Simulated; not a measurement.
# Bi2CO5, r2SCAN0: a self-consistent calculation at fixed positions

Program: an electronic-structure code (development build), plane waves with its own PAW datasets. The cell is strained, with displaced atoms. It was generated, and needn't be a real material.

## Input

Lengths are in Å, energies in eV and positions fractional. Keys for the starting density, mixing and convergence are left out.

```yaml
crystal:
  lattice:
    - [-0.003246, 3.835681, 0.016624]
    - [3.856069, -0.003249, -0.039393]
    - [1.9961, 1.886784, -6.780504]
  atoms:
    - { symbol: Bi, position: [0.009301, 0.992245, 0.003707] }
    - { symbol: Bi, position: [0.693053, 0.664934, 0.644165] }
    - { symbol: C, position: [0.347573, 0.328048, 0.332622] }
    - { symbol: O, position: [0.598409, 0.126023, 0.780881] }
    - { symbol: O, position: [0.092418, 0.624807, 0.799578] }
    - { symbol: O, position: [0.584619, 0.301609, 0.393474] }
    - { symbol: O, position: [0.018698, 0.294743, 0.391849] }
    - { symbol: O, position: [0.441301, 0.423812, 0.101199] }
kpoints:
  mp_grid: { grid: [3, 3, 2], shift: [0, 0, 0] }
magnetization:
  spin_polarized: false
scf:
  occupations: { method: fermi_dirac, width: 0.082 }
hamiltonian:
  pseudopotentials: { kind: paw }
  xc: r2scan0
basis:
  ecutwfc: 500
```

## Result

The hybrid ran on the mesh above. Its free energy and density were then corrected to a 5×5×3 mesh, by adding the change that an r2SCAN run showed between the two meshes.

- Free energy: -27900.9232 eV per cell, -3487.6154 eV per atom (its zero depends on the PAW datasets)
- Valence electrons: 64
- k-points at the start of the run: 10
- Spin: not polarised

Electrons near each atom are the smooth valence density's integral over a sphere (radii in Å: Bi 1.40, C 1.06, O 0.95). The spheres may overlap, only waves up to 11 Å⁻¹ are summed, and the values aren't ionic charges.

| Atom | Electrons |
|---|---|
| Bi 1 | 12.41 |
| Bi 2 | 12.88 |
| C 3 | 6.47 |
| O 4 | 5.81 |
| O 5 | 5.78 |
| O 6 | 6.40 |
| O 7 | 6.20 |
| O 8 | 5.71 |

Long-wave Fourier components of the smooth valence density, as the integral over the cell of the density times exp(-iG·r), in electrons:

| h k l | d, Å | Re | Im |
|---|---|---|---|
| 0 0 1 | 6.768 | 1.69 | 7.32 |
| 0 1 1 | 3.728 | -4.37 | 4.23 |
| 1 0 0 | 3.699 | 0.71 | 6.61 |
| 0 1 0 | 3.688 | -4.11 | -5.63 |
| 1 0 1 | 3.682 | -0.52 | -7.59 |
| 0 0 2 | 3.384 | 0.81 | 2.36 |
| 0 1 2 | 2.961 | 20.7 | 0.78 |
| 1 0 -1 | 2.935 | 13.6 | -7.67 |
| 1 0 2 | 2.910 | 13.4 | 4.86 |
| 0 1 -1 | 2.902 | 21.9 | 0.78 |
| 1 -1 0 | 2.721 | 10.1 | -4.22 |
| 1 1 1 | 2.717 | 9.59 | 0.97 |
| 1 -1 -1 | 2.543 | 1.93 | 5.06 |
| 1 1 2 | 2.529 | 3.96 | -4.64 |

This state isn't known to be the ground state.
